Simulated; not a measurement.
# P2I4, PBE: a self-consistent calculation at fixed positions

Program: an electronic-structure code (development build), plane waves with its own PAW datasets. The cell is strained, with displaced atoms. It was generated, and needn't be a real material.

## Input

Lengths are in Å, energies in eV and positions fractional. Keys for the starting density, mixing and convergence are left out.

```yaml
crystal:
  lattice:
    - [4.680941, 0.006371, 0.053734]
    - [1.06672, 7.150584, 0.055374]
    - [2.229636, 0.967092, 7.201932]
  atoms:
    - { symbol: P, position: [0.639096, 0.158647, 0.944235] }
    - { symbol: P, position: [0.414577, 0.820897, 0.043722] }
    - { symbol: I, position: [0.457056, 0.224994, 0.623076] }
    - { symbol: I, position: [0.571301, 0.783461, 0.3366] }
    - { symbol: I, position: [0.17459, 0.314563, 0.185996] }
    - { symbol: I, position: [0.856416, 0.72586, 0.770587] }
kpoints:
  mp_grid: { grid: [4, 3, 3], shift: [0.5, 0.5, 0.5] }
magnetization:
  spin_polarized: false
scf:
  occupations: { method: fermi_dirac }
  lower_state_search: "off"
hamiltonian:
  pseudopotentials: { kind: paw }
  xc: pbe
basis:
  ecutwfc: 420
```

## Result

- Free energy: -31562.3633 eV per cell, -5260.3939 eV per atom (its zero depends on the PAW datasets)
- Energy extrapolated to zero smearing: -31562.3628 eV per cell
- Valence electrons: 78
- k-points at the start of the run: 18
- Spin: not polarised

Electrons near each atom are the smooth valence density's integral over a sphere (radii in Å: P 1.39, I 1.40). The spheres may overlap, only waves up to 11 Å⁻¹ are summed, and the values aren't ionic charges.

| Atom | Electrons |
|---|---|
| P 1 | 3.94 |
| P 2 | 4.13 |
| I 3 | 14.98 |
| I 4 | 15.04 |
| I 5 | 15.00 |
| I 6 | 15.04 |

Long-wave Fourier components of the smooth valence density, as its integral over the cell times exp(-iG·r), in electrons:

| h k l | d, Å | Re | Im |
|---|---|---|---|
| 0 0 1 | 7.170 | -3.14 | -0.97 |
| 0 1 0 | 7.080 | 1.21 | 1.12 |
| 0 1 1 | 5.429 | -4.71 | 2.16 |
| 0 1 -1 | 4.720 | -0.13 | -2.24 |
| 1 0 0 | 4.436 | -14.7 | 1.51 |
| 1 0 1 | 4.373 | -0.44 | 0.82 |
| 1 1 1 | 4.072 | -22.6 | 1.06 |
| 1 1 0 | 3.944 | -34.4 | 6.56 |
| 1 -1 0 | 3.598 | 15.2 | 1.21 |
| 0 0 2 | 3.585 | -20.6 | -6.44 |
| 0 2 0 | 3.540 | -42.2 | 5.71 |
| 1 -1 1 | 3.446 | 31.4 | 4.94 |
| 0 1 2 | 3.394 | -23.5 | -5.31 |
| 1 0 -1 | 3.366 | 25.1 | -5.99 |

This state isn't known to be the ground state.
